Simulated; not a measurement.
# N2Br2H8, r2SCAN: a self-consistent calculation at fixed positions

Program: an electronic-structure code (development build), plane waves with its own PAW datasets. The cell is a known structure type with other elements put in, at an estimated volume, with no exact symmetry. It was generated, and needn't be a real material.

## Input

Lengths are in Å, energies in eV and positions fractional. Keys for the starting density, mixing and convergence are left out.

```yaml
crystal:
  lattice:
    - [5.90677053, 6.206e-05, 0.00012311]
    - [6.206e-05, 5.90714086, -0.00063157]
    - [8.808e-05, -0.0004484, 4.19410281]
  atoms:
    - { symbol: "N", position: [0.993962, 0.983928, 0.999556] }
    - { symbol: "N", position: [0.500919, 0.499627, 0.965323] }
    - { symbol: Br, position: [0.017129, 0.504814, 0.478035] }
    - { symbol: Br, position: [0.503113, 0.008159, 0.535495] }
    - { symbol: H, position: [0.000523, 0.152252, 0.177295] }
    - { symbol: H, position: [0.340904, 0.513317, 0.118972] }
    - { symbol: H, position: [0.019924, 0.84401, 0.174555] }
    - { symbol: H, position: [0.656976, 0.503888, 0.149663] }
    - { symbol: H, position: [0.493221, 0.360953, 0.853107] }
    - { symbol: H, position: [0.847934, 0.992373, 0.877018] }
    - { symbol: H, position: [0.48917, 0.629301, 0.890473] }
    - { symbol: H, position: [0.154708, 0.992259, 0.842884] }
kpoints:
  mp_grid: { grid: [3, 3, 4], shift: [0.0, 0.0, 0.0] }
magnetization:
  spin_polarized: false
scf:
  occupations: { method: fermi_dirac }
  lower_state_search: "off"
hamiltonian:
  pseudopotentials: { kind: paw }
  xc: r2scan
total_charge: -2
basis:
  ecutwfc: 500
```

## Result

- Free energy: -6476.0481 eV per cell, -539.6707 eV per atom (its zero depends on the PAW datasets)
- Energy extrapolated to zero smearing: -6476.0014 eV per cell
- Valence electrons: 34
- k-points at the start of the run: 19
- Spin: not polarised

Electrons near each atom are the smooth valence density's integral over a sphere (radii in Å: N 1.02, Br 1.40, H 0.66). The spheres may overlap, only waves up to 11 Å⁻¹ are summed, and the values aren't ionic charges.

| Atom | Electrons |
|---|---|
| N 1 | 5.40 |
| N 2 | 5.77 |
| Br 3 | 6.19 |
| Br 4 | 6.21 |
| H 5 | 0.67 |
| H 6 | 0.76 |
| H 7 | 0.80 |
| H 8 | 0.70 |
| H 9 | 1.10 |
| H 10 | 0.98 |
| H 11 | 1.40 |
| H 12 | 0.75 |

Long-wave Fourier components of the smooth valence density, as its integral over the cell times exp(-iG·r), in electrons:

| h k l | d, Å | Re | Im |
|---|---|---|---|
| 0 1 0 | 5.907 | -0.23 | 0.46 |
| 1 0 0 | 5.907 | 0.09 | -0.50 |
| 0 0 1 | 4.194 | 2.56 | 0.97 |
| 1 1 0 | 4.177 | 2.58 | 1.44 |
| 1 -1 0 | 4.177 | 2.30 | -0.11 |
| 0 1 -1 | 3.420 | -0.31 | -0.56 |
| 1 0 1 | 3.420 | -0.06 | -2.63 |
| 1 0 -1 | 3.420 | -0.36 | 3.42 |
| 0 1 1 | 3.419 | -0.18 | 1.76 |
| 1 -1 1 | 2.960 | 13.9 | 0.36 |
| 1 1 -1 | 2.960 | 14.1 | -0.48 |
| 1 1 1 | 2.959 | 13.6 | 0.36 |
| 1 -1 -1 | 2.959 | 13.6 | -0.70 |
| 0 2 0 | 2.954 | 14.1 | 0.13 |

This state isn't known to be the ground state.
